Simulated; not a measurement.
# C2H5, PBE0: a self-consistent calculation at fixed positions

Program: an electronic-structure code (development build), plane waves with its own PAW datasets. The system is an isolated atom, molecule or cluster in a periodic box.

## Input

Lengths are in Å, energies in eV and positions fractional. Keys for the starting density, mixing and convergence are left out.

```yaml
crystal:
  lattice:
    - [11.705432, 0.0, 0.0]
    - [0.0, 11.746736, 0.0]
    - [0.0, 0.0, 10.844993]
  atoms:
    - { symbol: C, position: [0.541870868, 0.578672326, 0.479465127], spin: 1.0 }
    - { symbol: C, position: [0.481802809, 0.473300387, 0.498259359] }
    - { symbol: H, position: [0.593635927, 0.596759701, 0.55946797] }
    - { symbol: H, position: [0.595533715, 0.57841575, 0.404284051] }
    - { symbol: H, position: [0.535403911, 0.403240299, 0.460170481] }
    - { symbol: H, position: [0.404466285, 0.464206343, 0.459587672] }
    - { symbol: H, position: [0.465256536, 0.457086784, 0.595715949] }
kpoints:
  mp_grid: { grid: [1, 1, 1], shift: [0, 0, 0] }
magnetization:
  spin_polarized: true
scf:
  occupations: { method: gaussian, width: 0.1844 }
hamiltonian:
  pseudopotentials: { kind: paw }
  xc: pbe0
basis:
  ecutwfc: 420
```

## Result

- Free energy: -580.4952 eV per cell, -82.9279 eV per atom (its zero depends on the PAW datasets)
- Valence electrons: 13
- k-points at the start of the run: 1
- Spin: collinear
- Total spin moment of the cell: about 1.0 μB

Electrons near each atom are the smooth valence density's integral over a sphere (radii in Å: C 1.06, H 0.66). The spheres may overlap, only waves up to 11 Å⁻¹ are summed, and the values aren't ionic charges. The spin moments are the program's own, from other spheres that don't overlap.

| Atom | Electrons | Spin moment, μB |
|---|---|---|
| C 1 | 4.44 | 0.15 |
| C 2 | 4.84 | 0.00 |
| H 3 | 0.90 | 0.00 |
| H 4 | 0.96 | 0.00 |
| H 5 | 0.85 | 0.03 |
| H 6 | 1.00 | 0.01 |
| H 7 | 0.88 | 0.00 |

Long-wave Fourier components of the smooth valence density, as its integral over the cell times exp(-iG·r), in electrons:

| h k l | d, Å | Re | Im |
|---|---|---|---|
| 0 1 0 | 11.747 | -11.5 | 1.23 |
| 1 0 0 | 11.705 | -11.9 | 1.08 |
| 0 0 1 | 10.845 | -12.0 | -0.67 |
| 1 1 0 | 8.292 | 9.41 | -1.79 |
| 1 -1 0 | 8.292 | 11.7 | 0.24 |
| 0 1 1 | 7.968 | 10.9 | -0.56 |
| 0 1 -1 | 7.968 | 10.4 | -1.67 |
| 1 0 1 | 7.955 | 11.3 | -0.40 |
| 1 0 -1 | 7.955 | 10.8 | -1.53 |
| 1 1 1 | 6.587 | -9.22 | 1.20 |
| 1 1 -1 | 6.587 | -8.32 | 2.00 |
| 1 -1 1 | 6.587 | -10.8 | -0.77 |
| 1 -1 -1 | 6.587 | -10.8 | 0.28 |
| 0 2 0 | 5.873 | 7.81 | -1.68 |

This state isn't known to be the ground state.
